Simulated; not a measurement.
# NbO6GdK2, a composed functional: a self-consistent calculation at fixed positions

Program: an electronic-structure code (development build), plane waves with its own PAW datasets. The cell is a known structure type with other elements put in, at an estimated volume. It was generated, and needn't be a real material.

## Input

Lengths are in Å, energies in eV and positions fractional. Keys for the starting density, mixing and convergence are left out.

```yaml
crystal:
  lattice:
    - [0.0, 6.072834, 0.0]
    - [6.072834, 0.0, 0.0]
    - [3.036417, 3.036417, -4.312747]
  atoms:
    - { symbol: Nb, position: [0.5, 0.5, 0.0] }
    - { symbol: O, position: [0.269, 0.269, 0.462] }
    - { symbol: O, position: [0.731, 0.731, 0.538] }
    - { symbol: Gd, position: [0.0, 0.0, 0.0] }
    - { symbol: O, position: [0.3, 0.242, 0.0] }
    - { symbol: O, position: [0.242, 0.7, 0.0] }
    - { symbol: O, position: [0.7, 0.758, 0.0] }
    - { symbol: O, position: [0.758, 0.3, 0.0] }
    - { symbol: K, position: [0.75, 0.25, 0.5] }
    - { symbol: K, position: [0.25, 0.75, 0.5] }
kpoints:
  mp_grid: { grid: [4, 4, 4], shift: [0.0, 0.0, 0.5] }
magnetization:
  spin_polarized: false
scf:
  occupations: { method: fermi_dirac, width: 0.1306 }
  lower_state_search: "off"
hamiltonian:
  pseudopotentials: { kind: paw }
  xc: { exchange: { pbe: 0.69, rpw86: 0.31 }, correlation: pbe }
basis:
  ecutwfc: 420
```

## Result

- Free energy: -20419.7029 eV per cell, -2041.9703 eV per atom (its zero depends on the PAW datasets)
- Energy extrapolated to zero smearing: -20419.1070 eV per cell
- Valence electrons: 85
- k-points at the start of the run: 12
- Spin: not polarised

Electrons near each atom are the smooth valence density's integral over a sphere (radii in Å: Nb 1.40, O 0.95, Gd 1.40, K 1.40). The spheres may overlap, only waves up to 11 Å⁻¹ are summed, and the values aren't ionic charges.

| Atom | Electrons |
|---|---|
| Nb 1 | 12.00 |
| O 2 | 5.61 |
| O 3 | 5.61 |
| Gd 4 | 15.78 |
| O 5 | 5.61 |
| O 6 | 5.61 |
| O 7 | 5.61 |
| O 8 | 5.61 |
| K 9 | 7.84 |
| K 10 | 7.84 |

Long-wave Fourier components of the smooth valence density, as its integral over the cell times exp(-iG·r), in electrons:

| h k l | d, Å | Re | Im |
|---|---|---|---|
| 0 1 0 | 4.966 | 0.31 | 0.00 |
| 0 1 1 | 4.966 | 0.31 | 0.00 |
| 1 0 0 | 4.966 | 0.31 | 0.00 |
| 1 0 1 | 4.966 | 0.31 | 0.00 |
| 0 0 1 | 4.313 | 20.0 | 0.00 |
| 1 1 1 | 4.294 | 19.3 | 0.00 |
| 1 -1 0 | 4.294 | 19.3 | 0.00 |
| 1 1 0 | 3.043 | 18.3 | 0.00 |
| 1 1 2 | 3.043 | 18.3 | 0.00 |
| 1 -1 1 | 3.043 | 18.3 | 0.00 |
| 1 -1 -1 | 3.043 | 18.3 | 0.00 |
| 0 2 1 | 3.036 | 20.1 | 0.00 |
| 2 0 1 | 3.036 | 20.1 | 0.00 |
| 0 1 2 | 2.599 | 4.30 | 0.00 |

This state isn't known to be the ground state.
